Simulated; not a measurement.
# LuMn6Ge6, r2SCAN: a self-consistent calculation at fixed positions

Program: an electronic-structure code (development build), plane waves with its own PAW datasets. The cell matches entry 1006095 of the Crystallography Open Database, at 1.044 times its volume per atom.

## Input

Lengths are in Å, energies in eV and positions fractional. Keys for the starting density, mixing and convergence are left out.

```yaml
crystal:
  lattice:
    - [5.27542, 0.0, 0.0]
    - [-2.63771, 4.568653, 0.0]
    - [0.0, 0.0, 8.23431]
  atoms:
    - { symbol: Lu, position: [0.0, 0.0, 0.0] }
    - { symbol: Mn, position: [0.5, 0.0, 0.2489] }
    - { symbol: Mn, position: [0.5, 0.5, 0.2489] }
    - { symbol: Mn, position: [0.0, 0.5, 0.2489] }
    - { symbol: Mn, position: [0.0, 0.5, 0.7511] }
    - { symbol: Mn, position: [0.5, 0.5, 0.7511] }
    - { symbol: Mn, position: [0.5, 0.0, 0.7511] }
    - { symbol: Ge, position: [0.3333, 0.6667, 0.5] }
    - { symbol: Ge, position: [0.6666, 0.3333, 0.5] }
    - { symbol: Ge, position: [0.3333, 0.6667, 0.0] }
    - { symbol: Ge, position: [0.6666, 0.3333, 0.0] }
    - { symbol: Ge, position: [0.0, 0.0, 0.3423] }
    - { symbol: Ge, position: [0.0, 0.0, 0.6577] }
kpoints:
  mp_grid: { grid: [4, 4, 3], shift: [0.0, 0.0, 0.5] }
magnetization:
  spin_polarized: false
scf:
  occupations: { method: fermi_dirac }
  lower_state_search: "off"
hamiltonian:
  pseudopotentials: { kind: paw }
  xc: r2scan
basis:
  ecutwfc: 500
```

## Result

- Free energy: -63983.2744 eV per cell, -4921.7903 eV per atom (its zero depends on the PAW datasets)
- Energy extrapolated to zero smearing: -63982.9165 eV per cell
- Valence electrons: 199
- k-points at the start of the run: 14
- Spin: not polarised

Electrons near each atom are the smooth valence density's integral over a sphere (radii in Å: Lu 1.40, Mn 1.40, Ge 1.40). The spheres may overlap, only waves up to 11 Å⁻¹ are summed, and the values aren't ionic charges.

| Atom | Electrons |
|---|---|
| Lu 1 | 22.89 |
| Mn 2 | 14.68 |
| Mn 3 | 14.68 |
| Mn 4 | 14.68 |
| Mn 5 | 14.68 |
| Mn 6 | 14.68 |
| Mn 7 | 14.68 |
| Ge 8 | 13.04 |
| Ge 9 | 13.04 |
| Ge 10 | 13.20 |
| Ge 11 | 13.20 |
| Ge 12 | 12.98 |
| Ge 13 | 12.98 |

Long-wave Fourier components of the smooth valence density, as its integral over the cell times exp(-iG·r), in electrons:

| h k l | d, Å | Re | Im |
|---|---|---|---|
| 0 0 1 | 8.234 | 9.64 | 0.00 |
| 0 1 0 | 4.569 | -4.55 | 0.00 |
| 1 0 0 | 4.569 | -4.56 | -0.01 |
| 1 -1 0 | 4.569 | -4.56 | -0.01 |
| 0 0 2 | 4.117 | -17.3 | 0.00 |
| 0 1 1 | 3.995 | 7.37 | 0.00 |
| 0 1 -1 | 3.995 | 7.37 | 0.00 |
| 1 0 1 | 3.995 | 7.37 | 0.00 |
| 1 0 -1 | 3.995 | 7.37 | 0.00 |
| 1 -1 1 | 3.995 | 7.37 | 0.00 |
| 1 -1 -1 | 3.995 | 7.37 | 0.00 |
| 0 1 2 | 3.058 | 11.1 | 0.00 |
| 0 1 -2 | 3.058 | 11.1 | 0.00 |
| 1 0 2 | 3.058 | 11.1 | -0.01 |

This state isn't known to be the ground state.
